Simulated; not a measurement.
# SbMgCu, r2SCAN: a self-consistent calculation at fixed positions

Program: an electronic-structure code (development build), plane waves with its own PAW datasets. The cell matches entry 1536177 of the Crystallography Open Database, at 1.036 times its volume per atom.

## Input

Lengths are in Å, energies in eV and positions fractional. Keys for the starting density, mixing and convergence are left out.

```yaml
crystal:
  lattice:
    - [0.0, 3.120789, 3.120789]
    - [3.120789, 0.0, 3.120789]
    - [3.120789, 3.120789, 0.0]
  atoms:
    - { symbol: Sb, position: [0.0, 0.0, 0.0] }
    - { symbol: Mg, position: [0.5, 0.5, 0.5] }
    - { symbol: Cu, position: [0.25, 0.25, 0.25] }
kpoints:
  mp_grid: { grid: [5, 5, 5], shift: [0.0, 0.0, 0.0] }
magnetization:
  spin_polarized: false
scf:
  occupations: { method: fermi_dirac }
  lower_state_search: "off"
hamiltonian:
  pseudopotentials: { kind: paw }
  xc: r2scan
basis:
  ecutwfc: 500
```

## Result

- Free energy: -15057.7206 eV per cell, -5019.2402 eV per atom (its zero depends on the PAW datasets)
- Energy extrapolated to zero smearing: -15057.7138 eV per cell
- Valence electrons: 44
- k-points at the start of the run: 10
- Spin: not polarised

Electrons near each atom are the smooth valence density's integral over a sphere (radii in Å: Sb 1.40, Mg 1.40, Cu 1.40). The spheres may overlap, only waves up to 11 Å⁻¹ are summed, and the values aren't ionic charges.

| Atom | Electrons |
|---|---|
| Sb 1 | 13.17 |
| Mg 2 | 8.83 |
| Cu 3 | 18.65 |

Long-wave Fourier components of the smooth valence density, as its integral over the cell times exp(-iG·r), in electrons:

| h k l | d, Å | Re | Im |
|---|---|---|---|
| 0 1 0 | 3.604 | 2.62 | -15.7 |
| 1 0 0 | 3.604 | 2.62 | -15.7 |
| 0 0 1 | 3.604 | 2.62 | -15.7 |
| 1 1 1 | 3.604 | 2.62 | 15.7 |
| 1 1 0 | 3.121 | 1.51 | 0.00 |
| 0 1 1 | 3.121 | 1.51 | 0.00 |
| 1 0 1 | 3.121 | 1.51 | 0.00 |
| 1 -1 0 | 2.207 | 24.8 | 0.00 |
| 0 1 -1 | 2.207 | 24.8 | 0.00 |
| 1 0 -1 | 2.207 | 24.8 | 0.00 |
| 1 1 2 | 2.207 | 24.8 | 0.00 |
| 1 2 1 | 2.207 | 24.8 | 0.00 |
| 2 1 1 | 2.207 | 24.8 | 0.00 |
| 0 2 1 | 1.882 | -0.15 | 10.8 |

This state isn't known to be the ground state.
